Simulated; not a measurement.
# Au2Te2Pr2, r2SCAN +U: a self-consistent calculation at fixed positions

Program: an electronic-structure code (development build), plane waves with its own PAW datasets. The cell is a known structure type with other elements put in, then strained and with its atoms displaced. It was generated, and needn't be a real material.

## Input

Lengths are in Å, energies in eV and positions fractional. Keys for the starting density, mixing and convergence are left out.

```yaml
crystal:
  lattice:
    - [-0.019581, 4.291195, 0.028084]
    - [4.279816, -0.019581, -0.017064]
    - [2.165624, 2.077372, -8.780898]
  atoms:
    - { symbol: Au, position: [0.475814, 0.932729, 0.984972] }
    - { symbol: Au, position: [0.978486, 0.591583, 0.0277] }
    - { symbol: Te, position: [0.280283, 0.301899, 0.343866] }
    - { symbol: Te, position: [0.72715, 0.714369, 0.64915] }
    - { symbol: Pr, position: [0.103902, 0.172919, 0.756481] }
    - { symbol: Pr, position: [0.853786, 0.945319, 0.216746] }
kpoints:
  mp_grid: { grid: [4, 4, 2], shift: [0.5, 0.5, 0.5] }
magnetization:
  spin_polarized: false
scf:
  occupations: { method: methfessel_paxton, width: 0.0125 }
hamiltonian:
  pseudopotentials: { kind: paw }
  xc: r2scan
  hubbard: { projectors: atomic, sites: [{ species: Pr, l: f, u_eff: 6.78 }] }
basis:
  ecutwfc: 500
```

## Result

- Free energy: -54213.8300 eV per cell, -9035.6383 eV per atom (its zero depends on the PAW datasets)
- Energy extrapolated to zero smearing: -54213.8300 eV per cell
- Valence electrons: 96
- k-points at the start of the run: 16
- Spin: not polarised

Electrons near each atom are the smooth valence density's integral over a sphere (radii in Å: Au 1.40, Te 1.40, Pr 1.40). The spheres may overlap, only waves up to 11 Å⁻¹ are summed, and the values aren't ionic charges.

| Atom | Electrons |
|---|---|
| Au 1 | 18.12 |
| Au 2 | 18.21 |
| Te 3 | 14.24 |
| Te 4 | 14.27 |
| Pr 5 | 10.37 |
| Pr 6 | 10.51 |

Eigenvalues of the Hubbard occupation matrices (for one spin):

- Pr 5 4f: 0.00 0.01 0.01 0.01 0.01 0.01 1.00
- Pr 6 4f: 0.01 0.01 0.01 0.01 0.01 0.01 1.00

Long-wave Fourier components of the smooth valence density, as its integral over the cell times exp(-iG·r), in electrons:

| h k l | d, Å | Re | Im |
|---|---|---|---|
| 0 0 1 | 8.786 | 21.1 | -1.56 |
| 0 0 2 | 4.393 | 4.67 | -5.37 |
| 1 0 0 | 4.181 | 7.19 | 1.40 |
| 0 1 1 | 4.166 | -1.67 | 14.2 |
| 1 0 1 | 4.156 | -4.39 | -1.42 |
| 0 1 0 | 4.151 | 5.82 | 9.86 |
| 1 0 -1 | 3.483 | 10.4 | 2.01 |
| 0 1 2 | 3.469 | 16.7 | 19.4 |
| 0 1 -1 | 3.442 | 13.7 | 11.1 |
| 1 0 2 | 3.440 | 14.8 | -8.80 |
| 1 -1 0 | 3.044 | 8.34 | 1.21 |
| 1 1 1 | 3.016 | 8.48 | -3.00 |
| 0 0 3 | 2.929 | 34.9 | -2.34 |
| 1 -1 -1 | 2.890 | -29.2 | -4.68 |

This state isn't known to be the ground state.
